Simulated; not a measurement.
# LiZn, PBE: a self-consistent calculation at fixed positions

Program: an electronic-structure code (development build), plane waves with its own PAW datasets. The system is an isolated atom, molecule or cluster in a periodic box.

## Input

Lengths are in Å, energies in eV and positions fractional. Keys for the starting density, mixing and convergence are left out.

```yaml
crystal:
  lattice:
    - [8.194133, 0.0, 0.0]
    - [0.0, 11.786469, 0.0]
    - [0.0, 0.0, 11.350796]
  atoms:
    - { symbol: Li, position: [0.278479, 0.324038, 0.161703] }
    - { symbol: Zn, position: [0.403596, 0.550096, 0.323339] }
kpoints:
  mp_grid: { grid: [1, 1, 1], shift: [0.0, 0.0, 0.0] }
magnetization:
  spin_polarized: false
scf:
  occupations: { method: fermi_dirac }
  lower_state_search: "off"
hamiltonian:
  pseudopotentials: { kind: paw }
  xc: pbe
basis:
  ecutwfc: 420
```

## Result

- Free energy: -3521.0919 eV per cell, -1760.5459 eV per atom (its zero depends on the PAW datasets)
- Energy extrapolated to zero smearing: -3521.0225 eV per cell
- Valence electrons: 15
- k-points at the start of the run: 1
- Spin: not polarised

Electrons near each atom are the smooth valence density's integral over a sphere (radii in Å: Li 1.40, Zn 1.40). The spheres may overlap, only waves up to 11 Å⁻¹ are summed, and the values aren't ionic charges.

| Atom | Electrons |
|---|---|
| Li 1 | 2.21 |
| Zn 2 | 10.82 |

Long-wave Fourier components of the smooth valence density, as its integral over the cell times exp(-iG·r), in electrons:

| h k l | d, Å | Re | Im |
|---|---|---|---|
| 0 1 0 | 11.787 | -12.3 | 1.15 |
| 0 0 1 | 11.351 | -3.73 | -12.8 |
| 1 0 0 | 8.194 | -9.77 | -8.96 |
| 0 1 1 | 8.176 | 5.33 | 7.86 |
| 0 1 -1 | 8.176 | 3.00 | -13.4 |
| 1 1 0 | 6.728 | 8.62 | 4.65 |
| 1 -1 0 | 6.728 | 9.00 | 9.46 |
| 1 0 1 | 6.644 | -3.85 | 10.0 |
| 1 0 -1 | 6.644 | 11.4 | -6.93 |
| 0 2 0 | 5.893 | 7.30 | -4.41 |
| 1 1 1 | 5.788 | -1.53 | -8.24 |
| 1 1 -1 | 5.788 | -9.49 | 7.00 |
| 1 -1 1 | 5.788 | 6.48 | -11.2 |
| 1 -1 -1 | 5.788 | -9.91 | 4.26 |

This state isn't known to be the ground state.
